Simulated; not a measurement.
# Tb3Mn3SiGa2, PBE: a self-consistent calculation at fixed positions

Program: an electronic-structure code (development build), plane waves with its own PAW datasets. The cell is strained, with displaced atoms. It was generated, and needn't be a real material.

## Input

Lengths are in Å, energies in eV and positions fractional. Keys for the starting density, mixing and convergence are left out.

```yaml
crystal:
  lattice:
    - [7.24355, 0.10128, 0.034502]
    - [-3.534064, 6.009087, -0.115205]
    - [0.021096, -0.069159, 4.366157]
  atoms:
    - { symbol: Tb, position: [0.583719, 0.015661, 0.520921] }
    - { symbol: Tb, position: [0.45193, 0.460038, 0.469874] }
    - { symbol: Tb, position: [0.018112, 0.567462, 0.531988] }
    - { symbol: Mn, position: [0.227597, 0.985577, 0.996276] }
    - { symbol: Mn, position: [0.73869, 0.74173, 0.995993] }
    - { symbol: Mn, position: [0.013004, 0.275157, 0.994906] }
    - { symbol: Si, position: [0.005596, 0.022079, 0.501575] }
    - { symbol: Ga, position: [0.291619, 0.640061, 0.995207] }
    - { symbol: Ga, position: [0.68169, 0.368229, 0.060612] }
kpoints:
  mp_grid: { grid: [3, 3, 4], shift: [0.0, 0.5, 0.5] }
magnetization:
  spin_polarized: true
scf:
  occupations: { method: fermi_dirac }
hamiltonian:
  pseudopotentials: { kind: paw }
  xc: pbe
basis:
  ecutwfc: 420
```

## Result

- Free energy: -49730.7362 eV per cell, -5525.6374 eV per atom (its zero depends on the PAW datasets)
- Energy extrapolated to zero smearing: -49730.3758 eV per cell
- Valence electrons: 132
- k-points at the start of the run: 18
- Spin: collinear
- Total spin moment of the cell: about 13.9 μB

Electrons near each atom are the smooth valence density's integral over a sphere (radii in Å: Tb 1.40, Mn 1.40, Si 1.40, Ga 1.40). The spheres may overlap, only waves up to 11 Å⁻¹ are summed, and the values aren't ionic charges. The spin moments are the program's own, from other spheres that don't overlap.

| Atom | Electrons | Spin moment, μB |
|---|---|---|
| Tb 1 | 16.72 | 5.88 |
| Tb 2 | 16.80 | 5.87 |
| Tb 3 | 16.82 | 5.88 |
| Mn 4 | 13.99 | -3.73 |
| Mn 5 | 14.10 | -3.42 |
| Mn 6 | 14.23 | 3.14 |
| Si 7 | 3.13 | 0.01 |
| Ga 8 | 12.36 | 0.00 |
| Ga 9 | 12.25 | 0.01 |

Long-wave Fourier components of the smooth valence density, as its integral over the cell times exp(-iG·r), in electrons:

| h k l | d, Å | Re | Im |
|---|---|---|---|
| 1 0 0 | 6.295 | -4.05 | -0.28 |
| 1 -1 0 | 6.138 | -9.42 | 1.95 |
| 0 1 0 | 6.056 | -16.4 | 2.42 |
| 0 0 1 | 4.364 | 12.9 | -0.61 |
| 2 -1 0 | 3.620 | -8.67 | 6.92 |
| 1 0 -1 | 3.600 | 12.4 | -8.63 |
| 1 -1 1 | 3.600 | 7.58 | -7.45 |
| 0 1 -1 | 3.596 | 10.3 | -2.79 |
| 1 0 1 | 3.574 | 17.2 | 2.12 |
| 1 1 0 | 3.570 | -1.84 | -1.68 |
| 1 -1 -1 | 3.515 | 14.7 | 2.45 |
| 0 1 1 | 3.488 | 1.36 | 5.62 |
| 1 -2 0 | 3.484 | -6.28 | -6.86 |
| 2 0 0 | 3.147 | 4.02 | -15.0 |

This state isn't known to be the ground state. An open f shell has many self-consistent states, and a run often ends in a higher one.
